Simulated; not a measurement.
# Al2O2Cl2, PBE: a self-consistent calculation at fixed positions

Program: an electronic-structure code (development build), plane waves with its own PAW datasets. The cell is strained, with displaced atoms. It was generated, and needn't be a real material.

## Input

Lengths are in Å, energies in eV and positions fractional. Keys for the starting density, mixing and convergence are left out.

```yaml
crystal:
  lattice:
    - [3.65912, -0.013844, -0.005121]
    - [-0.013806, 3.655018, 0.006975]
    - [-0.01085, 0.014819, 7.793955]
  atoms:
    - { symbol: Al, position: [0.994155, 0.514352, 0.058638] }
    - { symbol: Al, position: [0.488859, 0.97867, 0.926629] }
    - { symbol: O, position: [0.972552, 0.013586, 0.945036] }
    - { symbol: O, position: [0.500829, 0.501642, 0.060137] }
    - { symbol: Cl, position: [0.013209, 0.005948, 0.298235] }
    - { symbol: Cl, position: [0.489464, 0.519469, 0.703592] }
kpoints:
  mp_grid: { grid: [5, 5, 3], shift: [0.5, 0.0, 0.5] }
magnetization:
  spin_polarized: false
scf:
  occupations: { method: methfessel_paxton, width: 0.0777 }
  lower_state_search: "off"
hamiltonian:
  pseudopotentials: { kind: paw }
  xc: pbe
basis:
  ecutwfc: 420
```

## Result

- Free energy: -4375.8047 eV per cell, -729.3008 eV per atom (its zero depends on the PAW datasets)
- Energy extrapolated to zero smearing: -4375.8047 eV per cell
- Valence electrons: 32
- k-points at the start of the run: 38
- Spin: not polarised

Electrons near each atom are the smooth valence density's integral over a sphere (radii in Å: Al 1.40, O 0.95, Cl 1.28). The spheres may overlap, only waves up to 11 Å⁻¹ are summed, and the values aren't ionic charges.

| Atom | Electrons |
|---|---|
| Al 1 | 3.07 |
| Al 2 | 3.03 |
| O 3 | 5.86 |
| O 4 | 5.84 |
| Cl 5 | 6.20 |
| Cl 6 | 6.21 |

Long-wave Fourier components of the smooth valence density, as its integral over the cell times exp(-iG·r), in electrons:

| h k l | d, Å | Re | Im |
|---|---|---|---|
| 0 0 1 | 7.794 | 11.0 | -0.04 |
| 0 0 2 | 3.897 | 1.00 | 0.01 |
| 1 0 0 | 3.659 | -0.07 | 0.22 |
| 0 1 0 | 3.655 | 0.03 | 0.23 |
| 1 0 -1 | 3.316 | 0.25 | 5.68 |
| 0 1 1 | 3.314 | -0.54 | -4.12 |
| 1 0 1 | 3.309 | -0.37 | -3.72 |
| 0 1 -1 | 3.304 | 0.43 | 3.53 |
| 1 0 -2 | 2.671 | 0.61 | -7.21 |
| 0 1 2 | 2.671 | 0.65 | 8.57 |
| 1 0 2 | 2.664 | -0.21 | 9.07 |
| 0 1 -2 | 2.661 | -0.33 | -9.33 |
| 0 0 3 | 2.598 | 8.09 | -0.24 |
| 1 -1 0 | 2.596 | 13.3 | 1.50 |

This state isn't known to be the ground state.
